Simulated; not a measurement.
# Cr3Se4, r2SCAN: a self-consistent calculation at fixed positions

Program: an electronic-structure code (development build), plane waves with its own PAW datasets. The cell is a known structure type with other elements put in, at an estimated volume. It was generated, and needn't be a real material.

## Input

Lengths are in Å, energies in eV and positions fractional. Keys for the starting density, mixing and convergence are left out.

```yaml
crystal:
  lattice:
    - [0.0, 3.608323, 0.0]
    - [5.993522, 0.0, 0.0]
    - [-2.84147, 1.804162, -5.930439]
  atoms:
    - { symbol: Cr, position: [0.0, 0.0, 0.0] }
    - { symbol: Cr, position: [0.263, 0.725, 0.474] }
    - { symbol: Cr, position: [0.737, 0.275, 0.526] }
    - { symbol: Se, position: [0.3635, 0.9915, 0.273] }
    - { symbol: Se, position: [0.6365, 0.0085, 0.727] }
    - { symbol: Se, position: [0.876, 0.444, 0.248] }
    - { symbol: Se, position: [0.124, 0.556, 0.752] }
kpoints:
  mp_grid: { grid: [5, 4, 3], shift: [0.0, 0.5, 0.5] }
magnetization:
  spin_polarized: false
scf:
  occupations: { method: cold, width: 0.0207 }
  lower_state_search: "off"
hamiltonian:
  pseudopotentials: { kind: paw }
  xc: r2scan
basis:
  ecutwfc: 500
```

## Result

- Free energy: -32060.8912 eV per cell, -4580.1273 eV per atom (its zero depends on the PAW datasets)
- Energy extrapolated to zero smearing: -32060.8910 eV per cell
- Valence electrons: 106
- k-points at the start of the run: 30
- Spin: not polarised

Electrons near each atom are the smooth valence density's integral over a sphere (radii in Å: Cr 1.40, Se 1.40). The spheres may overlap, only waves up to 11 Å⁻¹ are summed, and the values aren't ionic charges.

| Atom | Electrons |
|---|---|
| Cr 1 | 13.40 |
| Cr 2 | 13.47 |
| Cr 3 | 13.47 |
| Se 4 | 15.23 |
| Se 5 | 15.23 |
| Se 6 | 15.22 |
| Se 7 | 15.22 |

Long-wave Fourier components of the smooth valence density, as its integral over the cell times exp(-iG·r), in electrons:

| h k l | d, Å | Re | Im |
|---|---|---|---|
| 0 0 1 | 5.930 | -15.8 | 0.00 |
| 0 1 0 | 5.405 | 9.90 | 0.00 |
| 0 1 -1 | 5.292 | 15.7 | 0.00 |
| 1 0 0 | 3.452 | 9.84 | 0.00 |
| 1 0 1 | 3.452 | 9.84 | 0.00 |
| 0 1 1 | 3.340 | 5.93 | 0.00 |
| 0 1 -2 | 3.261 | 13.3 | 0.00 |
| 1 1 0 | 3.091 | 5.58 | 0.00 |
| 1 -1 1 | 3.091 | 5.58 | 0.00 |
| 0 2 -1 | 2.996 | 8.49 | 0.00 |
| 0 0 2 | 2.965 | -15.4 | 0.00 |
| 1 1 1 | 2.756 | -41.2 | 0.00 |
| 1 -1 0 | 2.756 | -41.2 | 0.00 |
| 1 1 -1 | 2.726 | 27.4 | 0.00 |

This state isn't known to be the ground state.
